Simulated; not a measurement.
# F8Zn2Sr2, revPBE: a self-consistent calculation at fixed positions

Program: an electronic-structure code (development build), plane waves with its own PAW datasets. The cell is strained, with displaced atoms. It was generated, and needn't be a real material.

## Input

Lengths are in Å, energies in eV and positions fractional. Keys for the starting density, mixing and convergence are left out.

```yaml
crystal:
  lattice:
    - [0.00141, 5.56604, 0.001066]
    - [5.58975, 0.00141, -0.009861]
    - [2.80613, 2.782584, -5.95679]
  atoms:
    - { symbol: F, position: [0.211611, 0.30839, 0.840797] }
    - { symbol: F, position: [0.07411, 0.190906, 0.329909] }
    - { symbol: F, position: [0.93868, 0.852403, 0.845252] }
    - { symbol: F, position: [0.563834, 0.471499, 0.348082] }
    - { symbol: F, position: [0.531169, 0.916361, 0.651844] }
    - { symbol: F, position: [0.667133, 0.082305, 0.179507] }
    - { symbol: F, position: [0.846715, 0.40524, 0.66975] }
    - { symbol: F, position: [0.127446, 0.771447, 0.162757] }
    - { symbol: Zn, position: [0.98674, 0.021119, 0.013792] }
    - { symbol: Zn, position: [0.713908, 0.237238, 0.531537] }
    - { symbol: Sr, position: [0.476745, 0.48393, 0.030076] }
    - { symbol: Sr, position: [0.234578, 0.738797, 0.506452] }
kpoints:
  mp_grid: { grid: [4, 4, 3], shift: [0.0, 0.0, 0.5] }
magnetization:
  spin_polarized: false
scf:
  occupations: { method: fermi_dirac }
  lower_state_search: "off"
hamiltonian:
  pseudopotentials: { kind: paw }
  xc: revpbe
basis:
  ecutwfc: 420
```

## Result

- Free energy: -20236.3753 eV per cell, -1686.3646 eV per atom (its zero depends on the PAW datasets)
- Energy extrapolated to zero smearing: -20236.3753 eV per cell
- Valence electrons: 100
- k-points at the start of the run: 26
- Spin: not polarised

Electrons near each atom are the smooth valence density's integral over a sphere (radii in Å: F 0.96, Zn 1.40, Sr 1.40). The spheres may overlap, only waves up to 11 Å⁻¹ are summed, and the values aren't ionic charges.

| Atom | Electrons |
|---|---|
| F 1 | 6.81 |
| F 2 | 6.72 |
| F 3 | 6.73 |
| F 4 | 6.74 |
| F 5 | 6.77 |
| F 6 | 6.76 |
| F 7 | 6.73 |
| F 8 | 6.77 |
| Zn 9 | 12.96 |
| Zn 10 | 12.01 |
| Sr 11 | 7.96 |
| Sr 12 | 7.96 |

Long-wave Fourier components of the smooth valence density, as the integral over the cell of the density times exp(-iG·r), in electrons:

| h k l | d, Å | Re | Im |
|---|---|---|---|
| 0 0 1 | 5.952 | -0.40 | -0.60 |
| 0 1 1 | 5.067 | 7.68 | 5.01 |
| 0 1 0 | 5.053 | 7.71 | -10.4 |
| 1 0 0 | 5.043 | 7.70 | 5.99 |
| 1 0 1 | 5.041 | 9.01 | -5.02 |
| 1 1 1 | 3.945 | 4.09 | -3.77 |
| 1 -1 0 | 3.943 | 0.51 | 1.98 |
| 1 1 2 | 3.292 | 28.6 | -1.17 |
| 1 -1 -1 | 3.292 | 30.4 | 5.16 |
| 1 1 0 | 3.285 | 27.0 | 5.18 |
| 1 -1 1 | 3.283 | 27.2 | -2.72 |
| 0 1 2 | 3.241 | 7.39 | -8.12 |
| 1 0 -1 | 3.232 | 15.1 | -10.7 |
| 1 0 2 | 3.231 | 10.2 | 8.62 |

This state isn't known to be the ground state.
